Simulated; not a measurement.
# HgSn6Ta6, r2SCAN: a self-consistent calculation at fixed positions

Program: an electronic-structure code (development build), plane waves with its own PAW datasets. The cell is a known structure type with other elements put in, at an estimated volume. It was generated, and needn't be a real material.

## Input

Lengths are in Å, energies in eV and positions fractional. Keys for the starting density, mixing and convergence are left out.

```yaml
crystal:
  lattice:
    - [5.825527, 0.0, 0.0]
    - [-2.912763, 5.045058, 0.0]
    - [0.0, 0.0, 9.638847]
  atoms:
    - { symbol: Hg, position: [0.0, 0.0, 0.0] }
    - { symbol: Sn, position: [0.3333, 0.6667, 0.5] }
    - { symbol: Sn, position: [0.6666, 0.3333, 0.5] }
    - { symbol: Sn, position: [0.3333, 0.6667, 0.0] }
    - { symbol: Sn, position: [0.6666, 0.3333, 0.0] }
    - { symbol: Sn, position: [0.0, 0.0, 0.33003] }
    - { symbol: Sn, position: [0.0, 0.0, 0.66997] }
    - { symbol: Ta, position: [0.0, 0.5, 0.24932] }
    - { symbol: Ta, position: [0.5, 0.0, 0.24932] }
    - { symbol: Ta, position: [0.5, 0.5, 0.24932] }
    - { symbol: Ta, position: [0.5, 0.0, 0.75068] }
    - { symbol: Ta, position: [0.0, 0.5, 0.75068] }
    - { symbol: Ta, position: [0.5, 0.5, 0.75068] }
kpoints:
  mp_grid: { grid: [4, 4, 2], shift: [0.0, 0.0, 0.5] }
magnetization:
  spin_polarized: false
scf:
  occupations: { method: gaussian, width: 0.0186 }
  lower_state_search: "off"
hamiltonian:
  pseudopotentials: { kind: paw }
  xc: r2scan
basis:
  ecutwfc: 500
```

## Result

- Free energy: -109723.5024 eV per cell, -8440.2694 eV per atom (its zero depends on the PAW datasets)
- Energy extrapolated to zero smearing: -109723.5024 eV per cell
- Valence electrons: 182
- k-points at the start of the run: 7
- Spin: not polarised

Electrons near each atom are the smooth valence density's integral over a sphere (radii in Å: Hg 1.40, Sn 1.40, Ta 1.40). The spheres may overlap, only waves up to 11 Å⁻¹ are summed, and the values aren't ionic charges.

| Atom | Electrons |
|---|---|
| Hg 1 | 18.48 |
| Sn 2 | 12.39 |
| Sn 3 | 12.39 |
| Sn 4 | 12.43 |
| Sn 5 | 12.43 |
| Sn 6 | 12.31 |
| Sn 7 | 12.31 |
| Ta 8 | 11.19 |
| Ta 9 | 11.19 |
| Ta 10 | 11.19 |
| Ta 11 | 11.19 |
| Ta 12 | 11.19 |
| Ta 13 | 11.19 |

Long-wave Fourier components of the smooth valence density, as its integral over the cell times exp(-iG·r), in electrons:

| h k l | d, Å | Re | Im |
|---|---|---|---|
| 0 0 1 | 9.639 | 6.63 | 0.00 |
| 0 1 0 | 5.045 | -3.29 | 0.00 |
| 1 0 0 | 5.045 | -3.30 | -0.01 |
| 1 -1 0 | 5.045 | -3.30 | -0.01 |
| 0 0 2 | 4.819 | -9.92 | 0.00 |
| 0 1 1 | 4.470 | 5.63 | 0.00 |
| 0 1 -1 | 4.470 | 5.63 | 0.00 |
| 1 0 1 | 4.470 | 5.63 | 0.00 |
| 1 0 -1 | 4.470 | 5.63 | 0.00 |
| 1 -1 1 | 4.470 | 5.63 | 0.00 |
| 1 -1 -1 | 4.470 | 5.63 | 0.00 |
| 0 1 2 | 3.485 | 1.24 | 0.00 |
| 0 1 -2 | 3.485 | 1.24 | 0.00 |
| 1 0 2 | 3.485 | 1.23 | -0.01 |

This state isn't known to be the ground state.
